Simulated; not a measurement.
# Bi4Ni4, PBEsol with spin-orbit coupling: a self-consistent calculation at fixed positions

Program: an electronic-structure code (development build), plane waves with its own PAW datasets. The cell is a known structure type with other elements put in, at an estimated volume. It was generated, and needn't be a real material.

## Input

Lengths are in Å, energies in eV and positions fractional. Keys for the starting density, mixing and convergence are left out.

```yaml
crystal:
  lattice:
    - [5.04153344, 0.0, 0.0]
    - [0.0, 4.11056463, 0.0]
    - [0.0, 0.0, 7.64300889]
  atoms:
    - { symbol: Bi, position: [0.25, 0.5, 0.18132] }
    - { symbol: Bi, position: [0.75, 0.5, 0.81868] }
    - { symbol: Ni, position: [0.25, 0.0, 0.41838], spin: 2, spin_axis: [0.0, 0.0, 1.0] }
    - { symbol: Ni, position: [0.75, 0.0, 0.58162], spin: 2, spin_axis: [0.0, 0.0, 1.0] }
    - { symbol: Bi, position: [0.25, 0.0, 0.75927] }
    - { symbol: Bi, position: [0.75, 0.0, 0.24073] }
    - { symbol: Ni, position: [0.0, 0.5, 0.5], spin: 2, spin_axis: [0.0, 0.0, 1.0] }
    - { symbol: Ni, position: [0.5, 0.5, 0.5], spin: 2, spin_axis: [0.0, 0.0, 1.0] }
kpoints:
  mp_grid: { grid: [4, 5, 3], shift: [0.0, 0.0, 0.0] }
magnetization:
  noncollinear: true
  spin_orbit: true
scf:
  occupations: { method: fermi_dirac }
hamiltonian:
  pseudopotentials: { kind: paw_fr }
  xc: pbesol
basis:
  ecutwfc: 420
```

## Result

- Free energy: -72352.3379 eV per cell, -9044.0422 eV per atom (its zero depends on the PAW datasets)
- Energy extrapolated to zero smearing: -72352.2142 eV per cell
- Valence electrons: 132
- k-points at the start of the run: 18
- Spin: spinor wavefunctions, with every site's spin moment under 0.01 μB

Electrons near each atom are the smooth valence density's integral over a sphere (radii in Å: Bi 1.40, Ni 1.38). The spheres may overlap, only waves up to 11 Å⁻¹ are summed, and the values aren't ionic charges.

| Atom | Electrons |
|---|---|
| Bi 1 | 12.92 |
| Bi 2 | 12.92 |
| Ni 3 | 17.81 |
| Ni 4 | 17.81 |
| Bi 5 | 12.91 |
| Bi 6 | 12.91 |
| Ni 7 | 17.77 |
| Ni 8 | 17.77 |

Long-wave Fourier components of the smooth valence density, as its integral over the cell times exp(-iG·r), in electrons:

| h k l | d, Å | Re | Im |
|---|---|---|---|
| 0 0 1 | 7.643 | -51.5 | 0.00 |
| 1 0 1 | 4.208 | -13.3 | 0.00 |
| 1 0 -1 | 4.208 | 13.3 | 0.00 |
| 0 1 0 | 4.111 | -0.06 | 0.00 |
| 0 0 2 | 3.821 | 13.4 | 0.00 |
| 0 1 1 | 3.620 | -3.02 | 0.00 |
| 0 1 -1 | 3.620 | -3.02 | 0.00 |
| 1 0 2 | 3.046 | 13.1 | 0.00 |
| 1 0 -2 | 3.046 | -13.1 | 0.00 |
| 1 1 1 | 2.941 | 16.2 | 0.00 |
| 1 1 -1 | 2.941 | -16.2 | 0.00 |
| 1 -1 1 | 2.941 | 16.2 | 0.00 |
| 1 -1 -1 | 2.941 | -16.2 | 0.00 |
| 0 1 2 | 2.799 | -17.7 | 0.00 |

This state isn't known to be the ground state.
